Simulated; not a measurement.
# Ho2DyAl2, PBE: a self-consistent calculation at fixed positions

Program: an electronic-structure code (development build), plane waves with its own PAW datasets. The cell is a known structure type with other elements put in, then strained and with its atoms displaced. It was generated, and needn't be a real material.

## Input

Lengths are in Å, energies in eV and positions fractional. Keys for the starting density, mixing and convergence are left out.

```yaml
crystal:
  lattice:
    - [4.737914, 0.246481, 0.077436]
    - [-2.155498, 3.556324, 0.10282]
    - [0.121548, 0.256535, 7.571802]
  atoms:
    - { symbol: Ho, position: [0.325385, 0.659302, 0.257091] }
    - { symbol: Ho, position: [0.689839, 0.345938, 0.724869] }
    - { symbol: Dy, position: [0.982932, 0.989092, 0.995088] }
    - { symbol: Al, position: [0.336821, 0.690934, 0.640788] }
    - { symbol: Al, position: [0.631349, 0.318585, 0.362985] }
kpoints:
  mp_grid: { grid: [4, 5, 3], shift: [0.5, 0.5, 0.5] }
magnetization:
  spin_polarized: false
scf:
  occupations: { method: fermi_dirac }
  lower_state_search: "off"
hamiltonian:
  pseudopotentials: { kind: paw }
  xc: pbe
basis:
  ecutwfc: 420
```

## Result

- Free energy: -34308.1767 eV per cell, -6861.6353 eV per atom (its zero depends on the PAW datasets)
- Energy extrapolated to zero smearing: -34307.1635 eV per cell
- Valence electrons: 68
- k-points at the start of the run: 30
- Spin: not polarised

Electrons near each atom are the smooth valence density's integral over a sphere (radii in Å: Ho 1.40, Dy 1.40, Al 1.40). The spheres may overlap, only waves up to 11 Å⁻¹ are summed, and the values aren't ionic charges.

| Atom | Electrons |
|---|---|
| Ho 1 | 19.17 |
| Ho 2 | 19.21 |
| Dy 3 | 17.92 |
| Al 4 | 2.17 |
| Al 5 | 2.19 |

Long-wave Fourier components of the smooth valence density, as its integral over the cell times exp(-iG·r), in electrons:

| h k l | d, Å | Re | Im |
|---|---|---|---|
| 0 0 1 | 7.554 | 11.2 | 0.38 |
| 1 0 0 | 4.173 | 0.14 | 2.13 |
| 1 -1 0 | 3.781 | -2.93 | 0.92 |
| 0 0 2 | 3.777 | -16.1 | -2.53 |
| 1 0 1 | 3.755 | -10.3 | 1.97 |
| 0 1 0 | 3.657 | -3.30 | 1.28 |
| 1 0 -1 | 3.559 | 42.0 | -1.97 |
| 1 -1 -1 | 3.401 | -7.79 | 2.39 |
| 0 1 1 | 3.386 | 38.6 | 2.43 |
| 1 -1 1 | 3.361 | 39.0 | 1.50 |
| 0 1 -1 | 3.205 | -7.35 | 2.07 |
| 1 0 2 | 2.893 | 27.2 | 3.08 |
| 0 1 2 | 2.724 | 21.5 | 2.40 |
| 1 0 -2 | 2.716 | 17.8 | -0.28 |

This state isn't known to be the ground state.
